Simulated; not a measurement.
# Yb8Tl4, a composed functional +U: a self-consistent calculation at fixed positions

Program: an electronic-structure code (development build), plane waves with its own PAW datasets. The cell is strained, with displaced atoms. It was generated, and needn't be a real material.

## Input

Lengths are in Å, energies in eV and positions fractional. Keys for the starting density, mixing and convergence are left out.

```yaml
crystal:
  lattice:
    - [7.156908, 0.027335, 0.00898]
    - [0.019961, 5.26656, -0.023984]
    - [0.01222, -0.044695, 9.838479]
  atoms:
    - { symbol: Yb, position: [0.137347, 0.20717, 0.046732] }
    - { symbol: Yb, position: [0.327092, 0.761485, 0.592571] }
    - { symbol: Yb, position: [0.674828, 0.207785, 0.419597] }
    - { symbol: Yb, position: [0.868775, 0.790884, 0.912322] }
    - { symbol: Yb, position: [0.067391, 0.22272, 0.704777] }
    - { symbol: Yb, position: [0.517439, 0.738317, 0.227092] }
    - { symbol: Yb, position: [0.512957, 0.196936, 0.790859] }
    - { symbol: Yb, position: [0.949248, 0.715133, 0.318791] }
    - { symbol: Tl, position: [0.210571, 0.199815, 0.345796] }
    - { symbol: Tl, position: [0.249654, 0.7019, 0.9067] }
    - { symbol: Tl, position: [0.715697, 0.243592, 0.138231] }
    - { symbol: Tl, position: [0.787106, 0.744962, 0.606992] }
kpoints:
  mp_grid: { grid: [3, 4, 2], shift: [0.0, 0.5, 0.5] }
magnetization:
  spin_polarized: false
scf:
  occupations: { method: methfessel_paxton, width: 0.2176 }
hamiltonian:
  pseudopotentials: { kind: paw }
  xc: { exchange: { pbe: 0.44, rpw86: 0.56 }, correlation: vwn5 }
  hubbard:
    projectors: all-electron-ortho-atomic
    sites: [{ species: Yb, l: f, u: 3.18, j: 0.7 }]
basis:
  ecutwfc: 420
```

## Result

- Free energy: -157679.6411 eV per cell, -13139.9701 eV per atom (its zero depends on the PAW datasets)
- Energy extrapolated to zero smearing: -157679.6442 eV per cell
- Valence electrons: 244
- k-points at the start of the run: 12
- Spin: not polarised

Electrons near each atom are the smooth valence density's integral over a sphere (radii in Å: Yb 1.40, Tl 1.40). The spheres may overlap, only waves up to 11 Å⁻¹ are summed, and the values aren't ionic charges.

| Atom | Electrons |
|---|---|
| Yb 1 | 22.17 |
| Yb 2 | 22.11 |
| Yb 3 | 22.18 |
| Yb 4 | 22.18 |
| Yb 5 | 22.12 |
| Yb 6 | 22.11 |
| Yb 7 | 22.09 |
| Yb 8 | 22.13 |
| Tl 9 | 11.42 |
| Tl 10 | 11.54 |
| Tl 11 | 11.50 |
| Tl 12 | 11.47 |

Eigenvalues of the Hubbard occupation matrices (for one spin):

- Yb 1 4f: 0.99 0.99 0.99 0.99 0.99 0.99 1.00
- Yb 2 4f: 0.99 0.99 0.99 0.99 0.99 1.00 1.00
- Yb 3 4f: 0.99 0.99 0.99 0.99 0.99 1.00 1.00
- Yb 4 4f: 0.99 0.99 0.99 0.99 0.99 0.99 1.00
- Yb 5 4f: 0.99 0.99 0.99 0.99 0.99 1.00 1.00
- Yb 6 4f: 0.99 0.99 0.99 0.99 0.99 0.99 1.00
- Yb 7 4f: 0.99 0.99 0.99 1.00 1.00 1.00 1.00
- Yb 8 4f: 0.99 0.99 0.99 0.99 0.99 1.00 1.00

Long-wave Fourier components of the smooth valence density, as its integral over the cell times exp(-iG·r), in electrons:

| h k l | d, Å | Re | Im |
|---|---|---|---|
| 0 0 1 | 9.838 | -3.08 | 2.52 |
| 1 0 0 | 7.157 | 9.23 | 1.40 |
| 1 0 1 | 5.795 | 35.6 | -2.43 |
| 1 0 -1 | 5.780 | -5.57 | -11.8 |
| 0 1 0 | 5.266 | 22.3 | 1.73 |
| 0 0 2 | 4.919 | -21.7 | 13.2 |
| 0 1 -1 | 4.661 | -9.81 | -17.1 |
| 0 1 1 | 4.625 | 14.3 | 2.48 |
| 1 1 0 | 4.257 | -9.91 | 2.40 |
| 1 -1 0 | 4.226 | 6.70 | -0.97 |
| 1 0 2 | 4.059 | -8.91 | 4.06 |
| 1 0 -2 | 4.049 | 41.7 | -11.8 |
| 1 1 -1 | 3.915 | -6.40 | 1.95 |
| 1 1 1 | 3.899 | -26.5 | 0.10 |

This state isn't known to be the ground state.
